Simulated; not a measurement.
# B12, r2SCAN: a self-consistent calculation at fixed positions

Program: an electronic-structure code (development build), plane waves with its own PAW datasets. The cell is strained, with displaced atoms. It was generated, and needn't be a real material.

## Input

Lengths are in Å, energies in eV and positions fractional. Keys for the starting density, mixing and convergence are left out.

```yaml
crystal:
  lattice:
    - [4.795341, 0.098011, 0.058115]
    - [-2.31279, 4.162484, 0.009382]
    - [-0.007032, -2.769809, 4.297928]
  atoms:
    - { symbol: B, position: [0.013221, 0.669846, 0.676246] }
    - { symbol: B, position: [0.005778, 0.012059, 0.674274] }
    - { symbol: B, position: [0.663398, 0.674462, 0.675111] }
    - { symbol: B, position: [0.999934, 0.347503, 0.336085] }
    - { symbol: B, position: [0.345217, 0.33654, 0.328628] }
    - { symbol: B, position: [0.983556, 0.978385, 0.318346] }
    - { symbol: B, position: [0.220282, 0.857183, 0.075594] }
    - { symbol: B, position: [0.227988, 0.452223, 0.078065] }
    - { symbol: B, position: [0.638073, 0.842411, 0.062149] }
    - { symbol: B, position: [0.776176, 0.159865, 0.928152] }
    - { symbol: B, position: [0.37237, 0.150215, 0.940058] }
    - { symbol: B, position: [0.784498, 0.558428, 0.938406] }
kpoints:
  mp_grid: { grid: [5, 5, 4], shift: [0.5, 0.0, 0.5] }
magnetization:
  spin_polarized: false
scf:
  occupations: { method: fermi_dirac }
  lower_state_search: "off"
hamiltonian:
  pseudopotentials: { kind: paw }
  xc: r2scan
basis:
  ecutwfc: 500
```

## Result

- Free energy: -1877.8436 eV per cell, -156.4870 eV per atom (its zero depends on the PAW datasets)
- Energy extrapolated to zero smearing: -1877.8436 eV per cell
- Valence electrons: 36
- k-points at the start of the run: 50
- Spin: not polarised

Electrons near each atom are the smooth valence density's integral over a sphere (radii in Å: B 1.15). The spheres may overlap, only waves up to 11 Å⁻¹ are summed, and the values aren't ionic charges.

| Atom | Electrons |
|---|---|
| B 1 | 3.74 |
| B 2 | 3.65 |
| B 3 | 3.67 |
| B 4 | 3.66 |
| B 5 | 3.67 |
| B 6 | 3.74 |
| B 7 | 3.53 |
| B 8 | 3.38 |
| B 9 | 3.47 |
| B 10 | 3.43 |
| B 11 | 3.49 |
| B 12 | 3.51 |

Long-wave Fourier components of the smooth valence density, as its integral over the cell times exp(-iG·r), in electrons:

| h k l | d, Å | Re | Im |
|---|---|---|---|
| 0 0 1 | 4.322 | 5.17 | -0.20 |
| 1 0 0 | 4.063 | 4.69 | 0.09 |
| 0 1 -1 | 3.983 | 4.55 | -0.20 |
| 1 -1 0 | 3.891 | 4.44 | -0.21 |
| 0 1 0 | 3.558 | 0.63 | 0.34 |
| 1 0 -1 | 3.501 | 0.86 | 0.08 |
| 1 -1 1 | 3.479 | 0.66 | -0.54 |
| 1 0 1 | 2.612 | -4.93 | 0.16 |
| 0 1 -2 | 2.547 | -4.65 | -0.04 |
| 1 -1 -1 | 2.527 | -4.08 | -0.10 |
| 1 1 -1 | 2.465 | -1.75 | -0.15 |
| 2 -1 0 | 2.396 | -1.79 | 0.07 |
| 1 -2 1 | 2.380 | -1.59 | -0.28 |
| 0 1 1 | 2.225 | -1.11 | 0.13 |

This state isn't known to be the ground state.
